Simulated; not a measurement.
# RbF3Cu, a composed functional: a self-consistent calculation at fixed positions

Program: an electronic-structure code (development build), plane waves with its own PAW datasets. The cell is a known structure type with other elements put in, at an estimated volume. It was generated, and needn't be a real material.

## Input

Lengths are in Å, energies in eV and positions fractional. Keys for the starting density, mixing and convergence are left out.

```yaml
crystal:
  lattice:
    - [4.21708, 0.0, 0.0]
    - [0.0, 4.21708, 0.0]
    - [0.0, 0.0, 4.21708]
  atoms:
    - { symbol: Rb, position: [0.0, 0.0, 0.0], spin: 0.0 }
    - { symbol: F, position: [0.5, 0.5, 0.0], spin: 0.0 }
    - { symbol: F, position: [0.0, 0.5, 0.5], spin: 0.0 }
    - { symbol: F, position: [0.5, 0.0, 0.5], spin: 0.0 }
    - { symbol: Cu, position: [0.5, 0.5, 0.5], spin: 1.0 }
kpoints:
  mp_grid: { grid: [4, 4, 4], shift: [0, 0, 0] }
magnetization:
  spin_polarized: true
scf:
  occupations: { method: fermi_dirac }
hamiltonian:
  pseudopotentials: { kind: paw }
  xc: { exchange: pbesol, correlation: pbesol, exx: { coeff: 0.285 } }
basis:
  ecutwfc: 420
```

## Result

- Free energy: -12246.9792 eV per cell, -2449.3958 eV per atom (its zero depends on the PAW datasets)
- Energy extrapolated to zero smearing: -12246.9792 eV per cell
- Valence electrons: 49
- k-points at the start of the run: 10
- Spin: collinear
- Total spin moment of the cell: about 1.0 μB

Electrons near each atom are the smooth valence density's integral over a sphere (radii in Å: Rb 1.40, F 0.96, Cu 1.40). The spheres may overlap, only waves up to 11 Å⁻¹ are summed, and the values aren't ionic charges. The spin moments are the program's own, from other spheres that don't overlap.

| Atom | Electrons | Spin moment, μB |
|---|---|---|
| Rb 1 | 7.49 | 0.00 |
| F 2 | 6.73 | 0.02 |
| F 3 | 6.73 | 0.02 |
| F 4 | 6.72 | 0.07 |
| Cu 5 | 18.19 | 0.89 |

Long-wave Fourier components of the smooth valence density, as its integral over the cell times exp(-iG·r), in electrons:

| h k l | d, Å | Re | Im |
|---|---|---|---|
| 0 0 1 | 4.217 | -16.5 | 0.00 |
| 0 1 0 | 4.217 | -16.6 | 0.00 |
| 1 0 0 | 4.217 | -16.5 | 0.00 |
| 0 1 1 | 2.982 | 12.9 | 0.00 |
| 0 1 -1 | 2.982 | 12.9 | 0.00 |
| 1 0 1 | 2.982 | 12.8 | 0.00 |
| 1 0 -1 | 2.982 | 12.8 | 0.00 |
| 1 1 0 | 2.982 | 12.9 | 0.00 |
| 1 -1 0 | 2.982 | 12.9 | 0.00 |
| 1 1 1 | 2.435 | 4.50 | 0.00 |
| 1 1 -1 | 2.435 | 4.50 | 0.00 |
| 1 -1 1 | 2.435 | 4.50 | 0.00 |
| 1 -1 -1 | 2.435 | 4.50 | 0.00 |
| 0 0 2 | 2.108 | 26.6 | 0.00 |

A later search on this cell and these settings reached a state 19 meV per atom lower, so the state above isn't the ground state.
